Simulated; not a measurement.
# Os8, r2SCAN: a self-consistent calculation at fixed positions

Program: an electronic-structure code (development build), plane waves with its own PAW datasets. The cell is strained, with displaced atoms. It was generated, and needn't be a real material.

## Input

Lengths are in Å, energies in eV and positions fractional. Keys for the starting density, mixing and convergence are left out.

```yaml
crystal:
  lattice:
    - [2.809237, 4.799865, -0.003356]
    - [-2.850162, 4.823493, -0.015957]
    - [0.009954, -0.008809, 4.465664]
  atoms:
    - { symbol: Os, position: [0.234931, 0.134219, 0.198796] }
    - { symbol: Os, position: [0.187887, 0.649919, 0.237396] }
    - { symbol: Os, position: [0.729721, 0.13474, 0.254354] }
    - { symbol: Os, position: [0.684504, 0.659558, 0.213835] }
    - { symbol: Os, position: [0.335818, 0.30926, 0.689045] }
    - { symbol: Os, position: [0.33214, 0.852341, 0.730233] }
    - { symbol: Os, position: [0.87405, 0.273802, 0.696259] }
    - { symbol: Os, position: [0.843726, 0.846974, 0.873683] }
kpoints:
  mp_grid: { grid: [4, 4, 4], shift: [0.5, 0.5, 0.5] }
magnetization:
  spin_polarized: false
scf:
  occupations: { method: fermi_dirac }
  lower_state_search: "off"
hamiltonian:
  pseudopotentials: { kind: paw }
  xc: r2scan
basis:
  ecutwfc: 500
```

## Result

- Free energy: -91174.5255 eV per cell, -11396.8157 eV per atom (its zero depends on the PAW datasets)
- Energy extrapolated to zero smearing: -91174.4355 eV per cell
- Valence electrons: 128
- k-points at the start of the run: 32
- Spin: not polarised

Electrons near each atom are the smooth valence density's integral over a sphere (radii in Å: Os 1.40). The spheres may overlap, only waves up to 11 Å⁻¹ are summed, and the values aren't ionic charges.

| Atom | Electrons |
|---|---|
| Os 1 | 15.15 |
| Os 2 | 15.13 |
| Os 3 | 15.42 |
| Os 4 | 15.15 |
| Os 5 | 15.04 |
| Os 6 | 15.10 |
| Os 7 | 15.12 |
| Os 8 | 15.67 |

Long-wave Fourier components of the smooth valence density, as its integral over the cell times exp(-iG·r), in electrons:

| h k l | d, Å | Re | Im |
|---|---|---|---|
| 0 1 0 | 4.896 | 11.0 | -1.87 |
| 1 0 0 | 4.860 | 2.52 | -2.58 |
| 1 1 0 | 4.811 | -0.42 | 0.53 |
| 0 0 1 | 4.466 | 5.66 | -4.22 |
| 0 1 -1 | 3.309 | -0.60 | 8.51 |
| 1 0 1 | 3.291 | 7.93 | 7.05 |
| 0 1 1 | 3.290 | 11.2 | 15.3 |
| 1 0 -1 | 3.285 | -0.35 | 4.25 |
| 1 1 -1 | 3.280 | -9.48 | 2.19 |
| 1 1 1 | 3.267 | -2.17 | 5.02 |
| 1 -1 0 | 2.830 | 1.56 | 3.13 |
| 1 2 0 | 2.801 | 0.73 | -2.21 |
| 2 1 0 | 2.781 | 3.05 | 9.48 |
| 0 2 0 | 2.448 | -23.2 | -6.97 |

This state isn't known to be the ground state.
